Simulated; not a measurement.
# CS2Si2F8, r2SCAN: a self-consistent calculation at fixed positions

Program: an electronic-structure code (development build), plane waves with its own PAW datasets. The system is an isolated atom, molecule or cluster in a periodic box.

## Input

Lengths are in Å, energies in eV and positions fractional. Keys for the starting density, mixing and convergence are left out.

```yaml
crystal:
  lattice:
    - [14.194805, 0.0, 0.0]
    - [0.0, 15.128105, 0.0]
    - [0.0, 0.0, 16.812191]
  atoms:
    - { symbol: C, position: [0.581683552, 0.502779813, 0.59159992] }
    - { symbol: S, position: [0.521791103, 0.607224306, 0.567368216] }
    - { symbol: Si, position: [0.500273875, 0.416755902, 0.611453603] }
    - { symbol: Si, position: [0.474755127, 0.572063486, 0.449816616] }
    - { symbol: S, position: [0.551022485, 0.663539091, 0.369212198] }
    - { symbol: F, position: [0.632049838, 0.509176771, 0.658863407] }
    - { symbol: F, position: [0.641416985, 0.483545687, 0.536807845] }
    - { symbol: F, position: [0.50586699, 0.336460909, 0.53392008] }
    - { symbol: F, position: [0.38620675, 0.453441171, 0.610180353] }
    - { symbol: F, position: [0.523779408, 0.36742391, 0.697242556] }
    - { symbol: F, position: [0.5090043, 0.469168695, 0.429089859] }
    - { symbol: F, position: [0.358583015, 0.589005508, 0.437682308] }
    - { symbol: F, position: [0.581346225, 0.589238586, 0.302757444] }
kpoints:
  mp_grid: { grid: [1, 1, 1], shift: [0.0, 0.0, 0.0] }
magnetization:
  spin_polarized: false
scf:
  occupations: { method: fermi_dirac }
  lower_state_search: "off"
hamiltonian:
  pseudopotentials: { kind: paw }
  xc: r2scan
basis:
  ecutwfc: 500
```

## Result

- Free energy: -9820.7226 eV per cell, -755.4402 eV per atom (its zero depends on the PAW datasets)
- Energy extrapolated to zero smearing: -9820.7226 eV per cell
- Valence electrons: 80
- k-points at the start of the run: 1
- Spin: not polarised

Electrons near each atom are the smooth valence density's integral over a sphere (radii in Å: C 1.06, S 1.32, Si 1.40, F 0.96). The spheres may overlap, only waves up to 11 Å⁻¹ are summed, and the values aren't ionic charges.

| Atom | Electrons |
|---|---|
| C 1 | 5.48 |
| S 2 | 5.57 |
| Si 3 | 5.54 |
| Si 4 | 5.06 |
| S 5 | 5.75 |
| F 6 | 6.88 |
| F 7 | 6.95 |
| F 8 | 6.70 |
| F 9 | 6.74 |
| F 10 | 6.76 |
| F 11 | 6.76 |
| F 12 | 6.75 |
| F 13 | 6.75 |

Long-wave Fourier components of the smooth valence density, as its integral over the cell times exp(-iG·r), in electrons:

| h k l | d, Å | Re | Im |
|---|---|---|---|
| 0 0 1 | 16.812 | -58.9 | 9.14 |
| 0 1 0 | 15.128 | -65.2 | 0.93 |
| 1 0 0 | 14.195 | -67.2 | 9.48 |
| 0 1 1 | 11.246 | 63.4 | -9.21 |
| 0 1 -1 | 11.246 | 33.2 | 8.18 |
| 1 0 1 | 10.846 | 46.6 | -11.5 |
| 1 0 -1 | 10.846 | 51.6 | 2.69 |
| 1 1 0 | 10.351 | 53.1 | -7.58 |
| 1 -1 0 | 10.351 | 54.4 | -9.11 |
| 1 1 1 | 8.815 | -50.7 | 10.9 |
| 1 1 -1 | 8.815 | -29.8 | -4.13 |
| 1 -1 1 | 8.815 | -22.6 | 10.1 |
| 1 -1 -1 | 8.815 | -55.1 | -0.38 |
| 0 0 2 | 8.406 | 16.9 | -11.8 |

This state isn't known to be the ground state.
